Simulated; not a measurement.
# Si4Tb2Co2, a composed functional: a self-consistent calculation at fixed positions

Program: an electronic-structure code (development build), plane waves with its own PAW datasets. The cell is a known structure type with other elements put in, then strained and with its atoms displaced. It was generated, and needn't be a real material.

## Input

Lengths are in Å, energies in eV and positions fractional. Keys for the starting density, mixing and convergence are left out.

```yaml
crystal:
  lattice:
    - [3.94369, 0.013272, 0.002918]
    - [1.944601, -8.082227, -0.022546]
    - [-0.002894, -0.0116, -3.924083]
  atoms:
    - { symbol: Si, position: [0.761412, 0.507039, 0.763251] }
    - { symbol: Si, position: [0.245754, 0.502336, 0.228994] }
    - { symbol: Tb, position: [0.1477, 0.783914, 0.765395] }
    - { symbol: Tb, position: [0.879856, 0.210805, 0.212442] }
    - { symbol: Co, position: [0.352082, 0.37644, 0.779085] }
    - { symbol: Co, position: [0.694815, 0.645158, 0.272899] }
    - { symbol: Si, position: [0.465167, 0.088243, 0.825518] }
    - { symbol: Si, position: [0.555486, 0.937397, 0.234022] }
kpoints:
  mp_grid: { grid: [5, 3, 5], shift: [0.0, 0.5, 0.5] }
magnetization:
  spin_polarized: false
scf:
  occupations: { method: gaussian, width: 0.1337 }
  lower_state_search: "off"
hamiltonian:
  pseudopotentials: { kind: paw }
  xc: { exchange: { b88: 0.19, rpbe: 0.81 }, correlation: vwn5 }
basis:
  ecutwfc: 420
```

## Result

- Free energy: -32995.0825 eV per cell, -4124.3853 eV per atom (its zero depends on the PAW datasets)
- Energy extrapolated to zero smearing: -32995.0071 eV per cell
- Valence electrons: 88
- k-points at the start of the run: 38
- Spin: not polarised

Electrons near each atom are the smooth valence density's integral over a sphere (radii in Å: Si 1.40, Tb 1.40, Co 1.39). The spheres may overlap, only waves up to 11 Å⁻¹ are summed, and the values aren't ionic charges.

| Atom | Electrons |
|---|---|
| Si 1 | 4.04 |
| Si 2 | 4.11 |
| Tb 3 | 17.00 |
| Tb 4 | 17.07 |
| Co 5 | 17.53 |
| Co 6 | 17.35 |
| Si 7 | 3.94 |
| Si 8 | 3.87 |

Long-wave Fourier components of the smooth valence density, as its integral over the cell times exp(-iG·r), in electrons:

| h k l | d, Å | Re | Im |
|---|---|---|---|
| 0 1 0 | 8.089 | -14.3 | 1.30 |
| 0 2 0 | 4.044 | -22.2 | -1.06 |
| 0 0 1 | 3.924 | 6.82 | 0.04 |
| 1 0 0 | 3.837 | 1.47 | 0.63 |
| 1 1 0 | 3.825 | 10.6 | 0.97 |
| 0 1 1 | 3.539 | -2.56 | -7.42 |
| 0 1 -1 | 3.522 | 4.43 | -3.42 |
| 1 -1 0 | 3.193 | 9.40 | -0.62 |
| 1 2 0 | 3.173 | 15.1 | -6.04 |
| 0 2 1 | 2.825 | -34.3 | 5.25 |
| 0 2 -1 | 2.808 | 29.7 | 0.42 |
| 1 0 -1 | 2.747 | -34.2 | 1.53 |
| 1 0 1 | 2.740 | 36.5 | -6.79 |
| 1 1 -1 | 2.739 | 33.8 | -2.89 |

This state isn't known to be the ground state.
